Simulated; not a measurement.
# Sb2Cd2Br2S4, a composed functional: a self-consistent calculation at fixed positions

Program: an electronic-structure code (development build), plane waves with its own PAW datasets. The cell is strained, with displaced atoms. It was generated, and needn't be a real material. It carries a charge of +1 e.

## Input

Lengths are in Å, energies in eV and positions fractional. Keys for the starting density, mixing and convergence are left out.

```yaml
crystal:
  lattice:
    - [0.011436, 4.035983, 0.002509]
    - [6.635692, -1.999171, 0.016867]
    - [0.16508, -0.00562, -9.521137]
  atoms:
    - { symbol: Sb, position: [0.312222, 0.623828, 0.276624] }
    - { symbol: Sb, position: [0.774839, 0.425216, 0.686587] }
    - { symbol: Cd, position: [0.894211, 0.977763, 0.994801] }
    - { symbol: Cd, position: [0.969136, 0.99674, 0.484152] }
    - { symbol: Br, position: [0.37854, 0.733426, 0.886735] }
    - { symbol: Br, position: [0.506347, 0.262497, 0.082399] }
    - { symbol: S, position: [0.355511, 0.703792, 0.539198] }
    - { symbol: S, position: [0.637606, 0.286664, 0.465757] }
    - { symbol: S, position: [0.89187, 0.84236, 0.250892] }
    - { symbol: S, position: [0.098745, 0.165542, 0.726114] }
kpoints:
  mp_grid: { grid: [5, 3, 2], shift: [0.5, 0.0, 0.0] }
magnetization:
  spin_polarized: false
scf:
  occupations: { method: fermi_dirac }
  lower_state_search: "off"
hamiltonian:
  pseudopotentials: { kind: paw }
  xc: { exchange: r2scan, correlation: pbe }
total_charge: 1
basis:
  ecutwfc: 500
```

## Result

- Free energy: -38752.9712 eV per cell, -3875.2971 eV per atom (its zero depends on the PAW datasets)
- Energy extrapolated to zero smearing: -38752.8858 eV per cell
- Valence electrons: 107
- k-points at the start of the run: 16
- Spin: not polarised

Electrons near each atom are the smooth valence density's integral over a sphere (radii in Å: Sb 1.40, Cd 1.40, Br 1.40, S 1.32). The spheres may overlap, only waves up to 11 Å⁻¹ are summed, and the values aren't ionic charges.

| Atom | Electrons |
|---|---|
| Sb 1 | 12.84 |
| Sb 2 | 12.87 |
| Cd 3 | 18.53 |
| Cd 4 | 18.60 |
| Br 5 | 6.10 |
| Br 6 | 6.02 |
| S 7 | 5.21 |
| S 8 | 5.31 |
| S 9 | 5.46 |
| S 10 | 5.23 |

Long-wave Fourier components of the smooth valence density, as the integral over the cell of the density times exp(-iG·r), in electrons:

| h k l | d, Å | Re | Im |
|---|---|---|---|
| 0 0 1 | 9.521 | -8.77 | -0.99 |
| 0 1 0 | 6.641 | 16.8 | 5.78 |
| 0 1 1 | 5.484 | 19.8 | -0.23 |
| 0 1 -1 | 5.410 | -6.29 | 5.87 |
| 0 0 2 | 4.761 | 16.7 | -0.92 |
| 0 1 2 | 3.896 | 26.6 | 4.88 |
| 1 0 0 | 3.868 | 18.9 | 10.5 |
| 1 -1 0 | 3.856 | 18.6 | 11.1 |
| 0 1 -2 | 3.843 | 49.4 | -10.5 |
| 1 0 1 | 3.587 | -15.6 | 6.63 |
| 1 -1 -1 | 3.580 | -6.21 | 9.74 |
| 1 0 -1 | 3.579 | 6.68 | -1.63 |
| 1 -1 1 | 3.567 | 12.0 | 0.75 |
| 0 2 0 | 3.320 | 19.0 | 2.37 |

This state isn't known to be the ground state.
